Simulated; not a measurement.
# K, a composed functional: a self-consistent calculation at fixed positions

Program: an electronic-structure code (development build), plane waves with its own PAW datasets. The system is an isolated atom, molecule or cluster in a periodic box.

## Input

Lengths are in Å, energies in eV and positions fractional. Keys for the starting density, mixing and convergence are left out.

```yaml
crystal:
  lattice:
    - [7.109066, 0.0, 0.0]
    - [0.0, 7.109066, 0.0]
    - [0.0, 0.0, 7.109066]
  atoms:
    - { symbol: K, position: [0.5, 0.5, 0.5], spin: 1.0 }
kpoints:
  mp_grid: { grid: [1, 1, 1], shift: [0.0, 0.0, 0.0] }
magnetization:
  spin_polarized: true
scf:
  occupations: { method: fermi_dirac, width: 0.0348 }
hamiltonian:
  pseudopotentials: { kind: paw }
  xc: { exchange: r2scan, correlation: pbe }
basis:
  ecutwfc: 500
```

## Result

- Free energy: -1542.5956 eV per cell, -1542.5956 eV per atom (its zero depends on the PAW datasets)
- Energy extrapolated to zero smearing: -1542.5956 eV per cell
- Valence electrons: 9
- k-points at the start of the run: 1
- Spin: collinear
- Total spin moment of the cell: about 1.0 μB

Electrons near each atom are the smooth valence density's integral over a sphere (radii in Å: K 1.40). The spheres may overlap, only waves up to 11 Å⁻¹ are summed, and the values aren't ionic charges. The spin moments are the program's own, from other spheres that don't overlap.

| Atom | Electrons | Spin moment, μB |
|---|---|---|
| K 1 | 7.77 | 0.52 |

Long-wave Fourier components of the smooth valence density, as its integral over the cell times exp(-iG·r), in electrons:

| h k l | d, Å | Re | Im |
|---|---|---|---|
| 0 0 1 | 7.109 | -7.50 | 0.00 |
| 0 1 0 | 7.109 | -7.50 | 0.00 |
| 1 0 0 | 7.109 | -7.50 | 0.00 |
| 0 1 1 | 5.027 | 6.80 | 0.00 |
| 0 1 -1 | 5.027 | 6.80 | 0.00 |
| 1 0 1 | 5.027 | 6.80 | 0.00 |
| 1 0 -1 | 5.027 | 6.80 | 0.00 |
| 1 1 0 | 5.027 | 6.80 | 0.00 |
| 1 -1 0 | 5.027 | 6.80 | 0.00 |
| 1 1 1 | 4.104 | -6.26 | 0.00 |
| 1 1 -1 | 4.104 | -6.26 | 0.00 |
| 1 -1 1 | 4.104 | -6.26 | 0.00 |
| 1 -1 -1 | 4.104 | -6.26 | 0.00 |
| 0 0 2 | 3.554 | 5.79 | 0.00 |

This state isn't known to be the ground state.
